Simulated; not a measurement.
# Ti4Ge4Nd4, PBE: a self-consistent calculation at fixed positions

Program: an electronic-structure code (development build), plane waves with its own PAW datasets. The cell is a slab in vacuum. It was generated, and needn't be a real material.

## Input

Lengths are in Å, energies in eV and positions fractional. Keys for the starting density, mixing and convergence are left out.

```yaml
crystal:
  lattice:
    - [4.103842, 0.0, 0.0]
    - [-0.532026, -7.96207, 0.0]
    - [0.0, 0.0, 20.300807]
  atoms:
    - { symbol: Ti, position: [0.248386, 0.959517, 0.154823] }
    - { symbol: Ti, position: [0.27572, 0.940039, 0.34161] }
    - { symbol: Ti, position: [0.736515, 0.000409, 0.038582] }
    - { symbol: Ti, position: [0.796602, 0.932943, 0.247976] }
    - { symbol: Ge, position: [0.249711, 0.771359, 0.048461] }
    - { symbol: Ge, position: [0.277533, 0.75978, 0.235556] }
    - { symbol: Ge, position: [0.789427, 0.219835, 0.140455] }
    - { symbol: Ge, position: [0.848261, 0.191662, 0.344106] }
    - { symbol: Nd, position: [0.224703, 0.321912, 0.053131] }
    - { symbol: Nd, position: [0.305949, 0.33399, 0.252832] }
    - { symbol: Nd, position: [0.818467, 0.609217, 0.145626] }
    - { symbol: Nd, position: [0.841922, 0.595021, 0.322127] }
kpoints:
  mp_grid: { grid: [5, 3, 1], shift: [0.0, 0.0, 0.0] }
magnetization:
  spin_polarized: false
scf:
  occupations: { method: fermi_dirac }
  lower_state_search: "off"
hamiltonian:
  pseudopotentials: { kind: paw }
  xc: pbe
basis:
  ecutwfc: 420
```

## Result

- Free energy: -56495.5669 eV per cell, -4707.9639 eV per atom (its zero depends on the PAW datasets)
- Energy extrapolated to zero smearing: -56494.3302 eV per cell
- Valence electrons: 160
- k-points at the start of the run: 8
- Spin: not polarised

Electrons near each atom are the smooth valence density's integral over a sphere (radii in Å: Ti 1.40, Ge 1.40, Nd 1.40). The spheres may overlap, only waves up to 11 Å⁻¹ are summed, and the values aren't ionic charges.

| Atom | Electrons |
|---|---|
| Ti 1 | 10.99 |
| Ti 2 | 10.72 |
| Ti 3 | 10.64 |
| Ti 4 | 11.08 |
| Ge 5 | 12.93 |
| Ge 6 | 13.56 |
| Ge 7 | 13.13 |
| Ge 8 | 12.87 |
| Nd 9 | 11.63 |
| Nd 10 | 11.60 |
| Nd 11 | 11.60 |
| Nd 12 | 11.66 |

Long-wave Fourier components of the smooth valence density, as the integral over the cell of the density times exp(-iG·r), in electrons:

| h k l | d, Å | Re | Im |
|---|---|---|---|
| 0 0 1 | 20.301 | 42.5 | -116 |
| 0 0 2 | 10.150 | -34.2 | -26.7 |
| 0 1 0 | 7.962 | 20.6 | 5.33 |
| 0 1 1 | 7.412 | 10.7 | -9.31 |
| 0 1 -1 | 7.412 | 0.57 | 16.1 |
| 0 0 3 | 6.767 | 20.8 | -7.07 |
| 0 1 2 | 6.265 | 3.62 | -7.07 |
| 0 1 -2 | 6.265 | -2.81 | -5.23 |
| 0 1 3 | 5.156 | -4.77 | -5.13 |
| 0 1 -3 | 5.156 | 17.1 | 2.47 |
| 0 0 4 | 5.075 | -1.45 | -35.2 |
| 0 1 4 | 4.280 | -2.49 | 13.8 |
| 0 1 -4 | 4.280 | 2.50 | 19.1 |
| 1 0 0 | 4.095 | 15.0 | -4.16 |

This state isn't known to be the ground state. Spin polarisation was switched off, and a magnetic state may lie much lower.
